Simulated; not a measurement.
# B2Ru, r2SCAN with spin-orbit coupling: a self-consistent calculation at fixed positions

Program: an electronic-structure code (development build), plane waves with its own PAW datasets. The cell is a known structure type with other elements put in, at an estimated volume. It was generated, and needn't be a real material.

## Input

Lengths are in Å, energies in eV and positions fractional. Keys for the starting density, mixing and convergence are left out.

```yaml
crystal:
  lattice:
    - [3.155159, 0.0, 0.0]
    - [-1.57758, 2.732451, 0.0]
    - [0.0, 0.0, 3.144797]
  atoms:
    - { symbol: B, position: [0.3333, 0.6667, 0.5] }
    - { symbol: B, position: [0.6666, 0.3333, 0.5] }
    - { symbol: Ru, position: [0.0, 0.0, 0.0] }
kpoints:
  mp_grid: { grid: [7, 7, 6], shift: [0.0, 0.0, 0.5] }
magnetization:
  noncollinear: true
  spin_orbit: true
scf:
  occupations: { method: fermi_dirac }
hamiltonian:
  pseudopotentials: { kind: paw_fr }
  xc: r2scan
basis:
  ecutwfc: 500
```

## Result

- Free energy: -6196.7233 eV per cell, -2065.5744 eV per atom (its zero depends on the PAW datasets)
- Energy extrapolated to zero smearing: -6196.6868 eV per cell
- Valence electrons: 22
- k-points at the start of the run: 48
- Spin: spinor wavefunctions, with every site's spin moment under 0.01 μB

Electrons near each atom are the smooth valence density's integral over a sphere (radii in Å: B 1.15, Ru 1.40). The spheres may overlap, only waves up to 11 Å⁻¹ are summed, and the values aren't ionic charges.

| Atom | Electrons |
|---|---|
| B 1 | 3.18 |
| B 2 | 3.18 |
| Ru 3 | 15.37 |

Long-wave Fourier components of the smooth valence density, as its integral over the cell times exp(-iG·r), in electrons:

| h k l | d, Å | Re | Im |
|---|---|---|---|
| 0 0 1 | 3.145 | 7.17 | 0.00 |
| 0 1 0 | 2.732 | 7.67 | 0.00 |
| 1 0 0 | 2.732 | 7.67 | 0.00 |
| 1 -1 0 | 2.732 | 7.67 | 0.00 |
| 0 1 1 | 2.063 | 6.62 | 0.00 |
| 0 1 -1 | 2.063 | 6.62 | 0.00 |
| 1 0 1 | 2.063 | 6.62 | 0.00 |
| 1 0 -1 | 2.063 | 6.62 | 0.00 |
| 1 -1 1 | 2.063 | 6.62 | 0.00 |
| 1 -1 -1 | 2.063 | 6.62 | 0.00 |
| 1 1 0 | 1.578 | 3.70 | 0.00 |
| 1 -2 0 | 1.578 | 3.70 | 0.00 |
| 2 -1 0 | 1.578 | 3.70 | 0.00 |
| 0 0 2 | 1.572 | 3.83 | 0.00 |

This state isn't known to be the ground state.
